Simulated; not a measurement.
# Fe6Ge6Zr, PBE: a self-consistent calculation at fixed positions

Program: an electronic-structure code (development build), plane waves with its own PAW datasets. The cell is disordered. It was generated, and needn't be a real material.

## Input

Lengths are in Å, energies in eV and positions fractional. Keys for the starting density, mixing and convergence are left out.

```yaml
crystal:
  lattice:
    - [5.178357, 0.095657, -0.610315]
    - [-0.96281, 6.676016, 0.972028]
    - [-0.017036, -0.288654, 5.497694]
  atoms:
    - { symbol: Fe, position: [0.872852, 0.099242, 0.595738] }
    - { symbol: Fe, position: [0.662865, 0.882351, 0.032288] }
    - { symbol: Fe, position: [0.525718, 0.519276, 0.176368] }
    - { symbol: Fe, position: [0.39972, 0.999206, 0.637138] }
    - { symbol: Fe, position: [0.011871, 0.558145, 0.187758] }
    - { symbol: Fe, position: [0.428356, 0.642627, 0.736009] }
    - { symbol: Ge, position: [0.45448, 0.11715, 0.220873] }
    - { symbol: Ge, position: [0.038783, 0.883735, 0.341184] }
    - { symbol: Zr, position: [0.888977, 0.498032, 0.666537] }
    - { symbol: Ge, position: [0.855293, 0.22643, 0.063121] }
    - { symbol: Ge, position: [0.459025, 0.299082, 0.843012] }
    - { symbol: Ge, position: [0.240234, 0.313055, 0.442521] }
    - { symbol: Ge, position: [0.067617, 0.83659, 0.883515] }
kpoints:
  mp_grid: { grid: [4, 3, 4], shift: [0.0, 0.5, 0.0] }
magnetization:
  spin_polarized: false
scf:
  occupations: { method: fermi_dirac }
  lower_state_search: "off"
hamiltonian:
  pseudopotentials: { kind: paw }
  xc: pbe
basis:
  ecutwfc: 420
```

## Result

- Free energy: -56829.9135 eV per cell, -4371.5318 eV per atom (its zero depends on the PAW datasets)
- Energy extrapolated to zero smearing: -56829.6048 eV per cell
- Valence electrons: 192
- k-points at the start of the run: 26
- Spin: not polarised

Electrons near each atom are the smooth valence density's integral over a sphere (radii in Å: Fe 1.40, Ge 1.40, Zr 1.40). The spheres may overlap, only waves up to 11 Å⁻¹ are summed, and the values aren't ionic charges.

| Atom | Electrons |
|---|---|
| Fe 1 | 15.76 |
| Fe 2 | 15.89 |
| Fe 3 | 15.69 |
| Fe 4 | 16.13 |
| Fe 5 | 15.92 |
| Fe 6 | 15.70 |
| Ge 7 | 13.50 |
| Ge 8 | 13.25 |
| Zr 9 | 10.13 |
| Ge 10 | 13.31 |
| Ge 11 | 13.60 |
| Ge 12 | 13.49 |
| Ge 13 | 13.24 |

Long-wave Fourier components of the smooth valence density, as its integral over the cell times exp(-iG·r), in electrons:

| h k l | d, Å | Re | Im |
|---|---|---|---|
| 0 1 0 | 6.729 | 8.46 | -5.71 |
| 0 0 1 | 5.449 | 10.1 | -0.51 |
| 1 0 0 | 5.133 | -6.88 | -2.05 |
| 0 1 1 | 4.402 | -13.8 | 21.3 |
| 1 -1 0 | 4.363 | 1.04 | -4.70 |
| 0 1 -1 | 4.086 | -4.06 | 2.97 |
| 1 0 -1 | 3.959 | -15.2 | 33.3 |
| 1 1 0 | 3.848 | 5.05 | 14.8 |
| 1 -1 -1 | 3.670 | 3.35 | 3.05 |
| 1 0 1 | 3.547 | -5.27 | 8.39 |
| 0 2 0 | 3.365 | 14.1 | -2.70 |
| 1 1 -1 | 3.202 | -5.87 | -5.73 |
| 1 -1 1 | 3.191 | -12.6 | -4.09 |
| 1 1 1 | 3.087 | 15.0 | 24.5 |

This state isn't known to be the ground state.
